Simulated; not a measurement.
# WEu3F6, PBEsol: a self-consistent calculation at fixed positions

Program: an electronic-structure code (development build), plane waves with its own PAW datasets. The cell is a known structure type with other elements put in, at an estimated volume. It was generated, and needn't be a real material.

## Input

Lengths are in Å, energies in eV and positions fractional. Keys for the starting density, mixing and convergence are left out.

```yaml
crystal:
  lattice:
    - [0.0, 4.419767, 4.419767]
    - [4.419767, 0.0, 4.419767]
    - [4.419767, 4.419767, 0.0]
  atoms:
    - { symbol: W, position: [0.0, 0.0, 0.0] }
    - { symbol: Eu, position: [0.25, 0.25, 0.25] }
    - { symbol: Eu, position: [0.75, 0.75, 0.75] }
    - { symbol: Eu, position: [0.5, 0.5, 0.5] }
    - { symbol: F, position: [0.7971, 0.2029, 0.2029] }
    - { symbol: F, position: [0.2029, 0.7971, 0.2029] }
    - { symbol: F, position: [0.2029, 0.7971, 0.7971] }
    - { symbol: F, position: [0.7971, 0.2029, 0.7971] }
    - { symbol: F, position: [0.2029, 0.2029, 0.7971] }
    - { symbol: F, position: [0.7971, 0.7971, 0.2029] }
kpoints:
  mp_grid: { grid: [4, 4, 4], shift: [0.0, 0.0, 0.0] }
magnetization:
  spin_polarized: false
scf:
  occupations: { method: fermi_dirac, width: 0.042 }
  lower_state_search: "off"
hamiltonian:
  pseudopotentials: { kind: paw }
  xc: pbesol
basis:
  ecutwfc: 420
```

## Result

- Free energy: -41029.3203 eV per cell, -4102.9320 eV per atom (its zero depends on the PAW datasets)
- Energy extrapolated to zero smearing: -41028.8505 eV per cell
- Valence electrons: 107
- k-points at the start of the run: 8
- Spin: not polarised

Electrons near each atom are the smooth valence density's integral over a sphere (radii in Å: W 1.40, Eu 1.40, F 0.96). The spheres may overlap, only waves up to 11 Å⁻¹ are summed, and the values aren't ionic charges.

| Atom | Electrons |
|---|---|
| W 1 | 15.24 |
| Eu 2 | 14.76 |
| Eu 3 | 14.76 |
| Eu 4 | 14.81 |
| F 5 | 6.82 |
| F 6 | 6.82 |
| F 7 | 6.82 |
| F 8 | 6.82 |
| F 9 | 6.82 |
| F 10 | 6.82 |

Long-wave Fourier components of the smooth valence density, as its integral over the cell times exp(-iG·r), in electrons:

| h k l | d, Å | Re | Im |
|---|---|---|---|
| 0 0 1 | 5.104 | 8.43 | 0.00 |
| 0 1 0 | 5.104 | 8.43 | 0.00 |
| 1 0 0 | 5.104 | 8.43 | 0.00 |
| 1 1 1 | 5.104 | 8.43 | 0.00 |
| 0 1 1 | 4.420 | 11.9 | 0.00 |
| 1 0 1 | 4.420 | 11.9 | 0.00 |
| 1 1 0 | 4.420 | 11.9 | 0.00 |
| 0 1 -1 | 3.125 | 30.5 | 0.00 |
| 1 0 -1 | 3.125 | 30.5 | 0.00 |
| 1 1 2 | 3.125 | 30.5 | 0.00 |
| 1 2 1 | 3.125 | 30.5 | 0.00 |
| 1 -1 0 | 3.125 | 30.5 | 0.00 |
| 2 1 1 | 3.125 | 30.5 | 0.00 |
| 0 1 2 | 2.665 | -4.13 | 0.00 |

This state isn't known to be the ground state.
